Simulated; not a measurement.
# TaGaO3, r2SCANh: a self-consistent calculation at fixed positions

Program: an electronic-structure code (development build), plane waves with its own PAW datasets. The cell is a known structure type with other elements put in, then strained and with its atoms displaced. It was generated, and needn't be a real material.

## Input

Lengths are in Å, energies in eV and positions fractional. Keys for the starting density, mixing and convergence are left out.

```yaml
crystal:
  lattice:
    - [3.90871, -0.01012, 0.020577]
    - [-0.01012, 3.90063, 0.020302]
    - [0.020577, 0.020302, 3.854536]
  atoms:
    - { symbol: Ta, position: [0.458761, 0.490669, 0.483563] }
    - { symbol: Ga, position: [0.011711, 0.026428, 0.977917] }
    - { symbol: O, position: [0.527796, 0.487264, 0.021822] }
    - { symbol: O, position: [0.998466, 0.479885, 0.478628] }
    - { symbol: O, position: [0.49833, 0.99488, 0.526381] }
kpoints:
  mp_grid: { grid: [3, 3, 3], shift: [0, 0, 0] }
magnetization:
  spin_polarized: false
scf:
  occupations: { method: fermi_dirac }
hamiltonian:
  pseudopotentials: { kind: paw }
  xc: r2scanh
basis:
  ecutwfc: 500
```

## Result

The hybrid ran on the mesh above. Its free energy and density were then corrected to a 5×5×5 mesh, by adding the change that an r2SCAN run showed between the two meshes.

- Free energy: -15440.5979 eV per cell, -3088.1196 eV per atom (its zero depends on the PAW datasets)
- Valence electrons: 44
- k-points at the start of the run: 14
- Spin: not polarised

Electrons near each atom are the smooth valence density's integral over a sphere (radii in Å: Ta 1.40, Ga 1.40, O 0.95). The spheres may overlap, only waves up to 11 Å⁻¹ are summed, and the values aren't ionic charges.

| Atom | Electrons |
|---|---|
| Ta 1 | 12.40 |
| Ga 2 | 11.69 |
| O 3 | 5.90 |
| O 4 | 5.90 |
| O 5 | 5.85 |

Long-wave Fourier components of the smooth valence density, as its integral over the cell times exp(-iG·r), in electrons:

| h k l | d, Å | Re | Im |
|---|---|---|---|
| 1 0 0 | 3.909 | -2.77 | -1.99 |
| 0 1 0 | 3.900 | -3.13 | -3.02 |
| 0 0 1 | 3.854 | -3.02 | -0.03 |
| 1 -1 0 | 2.768 | 9.95 | 1.47 |
| 1 0 1 | 2.759 | 9.99 | 2.70 |
| 0 1 1 | 2.756 | 9.99 | 2.67 |
| 1 1 0 | 2.754 | 9.64 | -1.35 |
| 1 0 -1 | 2.730 | 9.81 | 0.52 |
| 0 1 -1 | 2.727 | 9.87 | -4.60 |
| 1 1 1 | 2.256 | 14.1 | -2.92 |
| 1 -1 1 | 2.248 | 13.6 | -1.60 |
| 1 -1 -1 | 2.248 | 13.8 | -1.57 |
| 1 1 -1 | 2.225 | 13.3 | -2.80 |
| 2 0 0 | 1.954 | 18.5 | -0.31 |

This state isn't known to be the ground state.
